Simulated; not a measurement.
# Ba2CuWO6, BLYP: a self-consistent calculation at fixed positions

Program: an electronic-structure code (development build), plane waves with its own PAW datasets. The cell matches entry 1521256 of the Crystallography Open Database, at 1.010 times its volume per atom.

## Input

Lengths are in Å, energies in eV and positions fractional. Keys for the starting density, mixing and convergence are left out.

```yaml
crystal:
  lattice:
    - [-2.79178145, 2.79178145, 4.33317677]
    - [2.79178145, -2.79178145, 4.33317677]
    - [2.79178145, 2.79178145, -4.33317677]
  atoms:
    - { symbol: Ba, position: [0.75, 0.25, 0.5] }
    - { symbol: Ba, position: [0.25, 0.75, 0.5] }
    - { symbol: Cu, position: [0.0, 0.0, 0.0] }
    - { symbol: W, position: [0.5, 0.5, 0.0] }
    - { symbol: O, position: [0.238, 0.272, 0.51] }
    - { symbol: O, position: [0.272, 0.762, 0.034] }
    - { symbol: O, position: [0.762, 0.728, 0.49] }
    - { symbol: O, position: [0.728, 0.238, 0.966] }
    - { symbol: O, position: [0.28, 0.28, 0.0] }
    - { symbol: O, position: [0.72, 0.72, 0.0] }
kpoints:
  mp_grid: { grid: [4, 4, 5], shift: [0.5, 0.5, 0.0] }
magnetization:
  spin_polarized: false
scf:
  occupations: { method: fermi_dirac, width: 0.031 }
  lower_state_search: "off"
hamiltonian:
  pseudopotentials: { kind: paw }
  xc: blyp
basis:
  ecutwfc: 420
```

## Result

- Free energy: -32404.1084 eV per cell, -3240.4108 eV per atom (its zero depends on the PAW datasets)
- Energy extrapolated to zero smearing: -32404.1040 eV per cell
- Valence electrons: 89
- k-points at the start of the run: 40
- Spin: not polarised

Electrons near each atom are the smooth valence density's integral over a sphere (radii in Å: Ba 1.40, Cu 1.40, W 1.40, O 0.95). The spheres may overlap, only waves up to 11 Å⁻¹ are summed, and the values aren't ionic charges.

| Atom | Electrons |
|---|---|
| Ba 1 | 7.40 |
| Ba 2 | 7.40 |
| Cu 3 | 18.71 |
| W 4 | 13.44 |
| O 5 | 5.73 |
| O 6 | 5.73 |
| O 7 | 5.73 |
| O 8 | 5.73 |
| O 9 | 5.76 |
| O 10 | 5.76 |

Long-wave Fourier components of the smooth valence density, as its integral over the cell times exp(-iG·r), in electrons:

| h k l | d, Å | Re | Im |
|---|---|---|---|
| 0 1 0 | 4.694 | 3.82 | 0.00 |
| 0 1 -1 | 4.694 | 3.82 | 0.00 |
| 1 0 0 | 4.694 | 3.82 | 0.00 |
| 1 0 -1 | 4.694 | 3.82 | 0.00 |
| 1 1 -1 | 4.333 | 26.0 | 0.00 |
| 0 0 1 | 3.948 | 24.9 | 0.00 |
| 1 -1 0 | 3.948 | 24.9 | 0.00 |
| 0 2 -1 | 2.918 | 19.2 | 0.00 |
| 1 1 0 | 2.918 | 19.2 | 0.00 |
| 1 1 -2 | 2.918 | 19.2 | 0.00 |
| 2 0 -1 | 2.918 | 19.2 | 0.00 |
| 1 -1 1 | 2.792 | 18.4 | 0.00 |
| 1 -1 -1 | 2.792 | 18.4 | 0.00 |
| 1 2 -2 | 2.566 | 11.3 | 0.00 |

This state isn't known to be the ground state.
